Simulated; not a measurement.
# Mg4, a composed functional: a self-consistent calculation at fixed positions

Program: an electronic-structure code (development build), plane waves with its own PAW datasets. The cell is strained, with displaced atoms. It was generated, and needn't be a real material.

## Input

Lengths are in Å, energies in eV and positions fractional. Keys for the starting density, mixing and convergence are left out.

```yaml
crystal:
  lattice:
    - [3.265906, 0.022936, 0.041169]
    - [0.039716, 5.640145, 0.047794]
    - [0.066838, 0.0448, 5.394472]
  atoms:
    - { symbol: Mg, position: [0.129352, 0.311553, 0.228969] }
    - { symbol: Mg, position: [0.388352, 0.888532, 0.23209] }
    - { symbol: Mg, position: [0.484828, 0.178743, 0.777921] }
    - { symbol: Mg, position: [0.947382, 0.741166, 0.758738] }
kpoints:
  mp_grid: { grid: [6, 3, 4], shift: [0.0, 0.0, 0.5] }
magnetization:
  spin_polarized: false
scf:
  occupations: { method: cold, width: 0.0126 }
  lower_state_search: "off"
hamiltonian:
  pseudopotentials: { kind: paw }
  xc: { exchange: pbe, correlation: none }
basis:
  ecutwfc: 420
```

## Result

- Free energy: -7645.1940 eV per cell, -1911.2985 eV per atom (its zero depends on the PAW datasets)
- Energy extrapolated to zero smearing: -7645.1941 eV per cell
- Valence electrons: 40
- k-points at the start of the run: 36
- Spin: not polarised

Electrons near each atom are the smooth valence density's integral over a sphere (radii in Å: Mg 1.40). The spheres may overlap, only waves up to 11 Å⁻¹ are summed, and the values aren't ionic charges.

| Atom | Electrons |
|---|---|
| Mg 1 | 8.91 |
| Mg 2 | 8.92 |
| Mg 3 | 8.90 |
| Mg 4 | 8.84 |

Long-wave Fourier components of the smooth valence density, as its integral over the cell times exp(-iG·r), in electrons:

| h k l | d, Å | Re | Im |
|---|---|---|---|
| 0 1 0 | 5.639 | 6.76 | -1.63 |
| 0 0 1 | 5.393 | 4.16 | -0.02 |
| 0 1 1 | 3.930 | -2.20 | -1.34 |
| 0 1 -1 | 3.866 | 3.93 | -1.09 |
| 1 0 0 | 3.265 | -0.93 | -8.43 |
| 1 1 0 | 2.842 | -13.8 | 2.99 |
| 1 0 1 | 2.824 | -11.8 | -0.89 |
| 0 2 0 | 2.820 | -14.8 | 5.40 |
| 1 -1 0 | 2.809 | -4.50 | -6.83 |
| 1 0 -1 | 2.763 | 10.0 | -1.45 |
| 0 0 2 | 2.696 | -26.0 | -0.21 |
| 1 1 1 | 2.546 | -22.0 | 1.63 |
| 0 2 1 | 2.516 | 14.9 | -6.52 |
| 1 -1 1 | 2.505 | 17.3 | 2.68 |

This state isn't known to be the ground state.
